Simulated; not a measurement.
# CdIn2Te4Sb, a composed functional: a self-consistent calculation at fixed positions

Program: an electronic-structure code (development build), plane waves with its own PAW datasets. The cell is a crystal's, with a point defect. It was generated, and needn't be a real material.

## Input

Lengths are in Å, energies in eV and positions fractional. Keys for the starting density, mixing and convergence are left out.

```yaml
crystal:
  lattice:
    - [0.010895, 6.551503, 0.004005]
    - [6.546521, 0.010895, -0.004822]
    - [3.283526, 3.277197, -6.544631]
  atoms:
    - { symbol: Cd, position: [0.981238, 0.980592, 0.028687] }
    - { symbol: In, position: [0.512583, 0.53043, 0.984506] }
    - { symbol: In, position: [0.735006, 0.264014, 0.478065] }
    - { symbol: Te, position: [0.343299, 0.360741, 0.765343] }
    - { symbol: Te, position: [0.604126, 0.053836, 0.302032] }
    - { symbol: Te, position: [0.877913, 0.878746, 0.72213] }
    - { symbol: Te, position: [0.119819, 0.618152, 0.247058] }
    - { symbol: Sb, position: [0.113435, 0.025053, 0.295878] }
kpoints:
  mp_grid: { grid: [2, 2, 2], shift: [0, 0, 0] }
magnetization:
  spin_polarized: false
scf:
  occupations: { method: fermi_dirac }
hamiltonian:
  pseudopotentials: { kind: paw }
  xc:
    exchange: pbe
    correlation: pbe
    exx: { coeff: 0.241, omega: 0.177 }
basis:
  ecutwfc: 420
```

## Result

The hybrid ran on the mesh above. Its free energy and density were then corrected to a 3×3×3 mesh, by adding the change that a PBE run showed between the two meshes.

- Free energy: -53886.4380 eV per cell, -6735.8048 eV per atom (its zero depends on the PAW datasets)
- Valence electrons: 125
- k-points at the start of the run: 8
- Spin: not polarised

Electrons near each atom are the smooth valence density's integral over a sphere (radii in Å: Cd 1.40, In 1.40, Te 1.40, Sb 1.40). The spheres may overlap, only waves up to 11 Å⁻¹ are summed, and the values aren't ionic charges.

| Atom | Electrons |
|---|---|
| Cd 1 | 18.81 |
| In 2 | 11.41 |
| In 3 | 11.45 |
| Te 4 | 14.09 |
| Te 5 | 14.11 |
| Te 6 | 14.17 |
| Te 7 | 14.19 |
| Sb 8 | 13.09 |

Long-wave Fourier components of the smooth valence density, as its integral over the cell times exp(-iG·r), in electrons:

| h k l | d, Å | Re | Im |
|---|---|---|---|
| 0 0 1 | 6.544 | 8.78 | -15.7 |
| 1 0 0 | 5.861 | 16.6 | 2.52 |
| 0 1 1 | 5.858 | -0.03 | -2.82 |
| 1 0 1 | 5.856 | 0.39 | -21.9 |
| 0 1 0 | 5.851 | 22.3 | -5.07 |
| 1 1 1 | 4.639 | 5.67 | -6.59 |
| 1 -1 0 | 4.623 | 27.1 | -1.38 |
| 1 1 2 | 3.785 | 36.3 | -33.8 |
| 1 1 0 | 3.784 | 29.4 | 35.8 |
| 1 -1 -1 | 3.779 | 35.8 | -31.1 |
| 1 -1 1 | 3.773 | 28.9 | 36.9 |
| 1 0 -1 | 3.633 | 10.1 | 0.18 |
| 0 1 2 | 3.633 | 5.87 | -6.04 |
| 1 0 2 | 3.629 | -2.62 | 7.80 |

This state isn't known to be the ground state.
